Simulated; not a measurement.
# LaBAl2Ru2, PBE: a self-consistent calculation at fixed positions

Program: an electronic-structure code (development build), plane waves with its own PAW datasets. The cell is disordered. It was generated, and needn't be a real material.

## Input

Lengths are in Å, energies in eV and positions fractional. Keys for the starting density, mixing and convergence are left out.

```yaml
crystal:
  lattice:
    - [5.322645, -0.794307, -1.125722]
    - [-0.191313, 4.12429, -0.553856]
    - [-0.5008, 0.507176, 5.169747]
  atoms:
    - { symbol: La, position: [0.712902, 0.331085, 0.715579] }
    - { symbol: B, position: [0.512515, 0.282279, 0.128814] }
    - { symbol: Al, position: [0.266714, 0.542863, 0.808342] }
    - { symbol: Al, position: [0.994318, 0.39223, 0.320068] }
    - { symbol: Ru, position: [0.704726, 0.826235, 0.269078] }
    - { symbol: Ru, position: [0.142073, 0.916822, 0.124234] }
kpoints:
  mp_grid: { grid: [4, 5, 4], shift: [0.0, 0.0, 0.5] }
magnetization:
  spin_polarized: false
scf:
  occupations: { method: fermi_dirac }
  lower_state_search: "off"
hamiltonian:
  pseudopotentials: { kind: paw }
  xc: pbe
basis:
  ecutwfc: 420
```

## Result

- Free energy: -19237.2032 eV per cell, -3206.2005 eV per atom (its zero depends on the PAW datasets)
- Energy extrapolated to zero smearing: -19237.1172 eV per cell
- Valence electrons: 52
- k-points at the start of the run: 40
- Spin: not polarised

Electrons near each atom are the smooth valence density's integral over a sphere (radii in Å: La 1.40, B 1.15, Al 1.40, Ru 1.40). The spheres may overlap, only waves up to 11 Å⁻¹ are summed, and the values aren't ionic charges.

| Atom | Electrons |
|---|---|
| La 1 | 8.35 |
| B 2 | 2.67 |
| Al 3 | 2.23 |
| Al 4 | 2.46 |
| Ru 5 | 15.14 |
| Ru 6 | 15.09 |

Long-wave Fourier components of the smooth valence density, as its integral over the cell times exp(-iG·r), in electrons:

| h k l | d, Å | Re | Im |
|---|---|---|---|
| 1 0 0 | 5.143 | 2.26 | 8.21 |
| 0 0 1 | 4.944 | 7.67 | -16.8 |
| 1 0 -1 | 4.318 | 3.88 | -6.71 |
| 0 1 0 | 4.097 | 10.4 | 8.99 |
| 1 -1 0 | 3.526 | 5.26 | -7.08 |
| 0 1 -1 | 3.297 | -9.08 | 16.0 |
| 1 0 1 | 3.104 | 4.35 | -9.72 |
| 1 -1 -1 | 3.090 | -0.30 | 2.89 |
| 0 1 1 | 3.029 | 19.8 | -9.74 |
| 1 1 0 | 2.957 | 3.52 | -1.21 |
| 1 1 -1 | 2.867 | 6.16 | -7.82 |
| 1 -1 1 | 2.692 | 2.20 | -16.4 |
| 2 0 -1 | 2.654 | 9.87 | -9.64 |
| 2 0 0 | 2.572 | -10.3 | -14.0 |

This state isn't known to be the ground state.
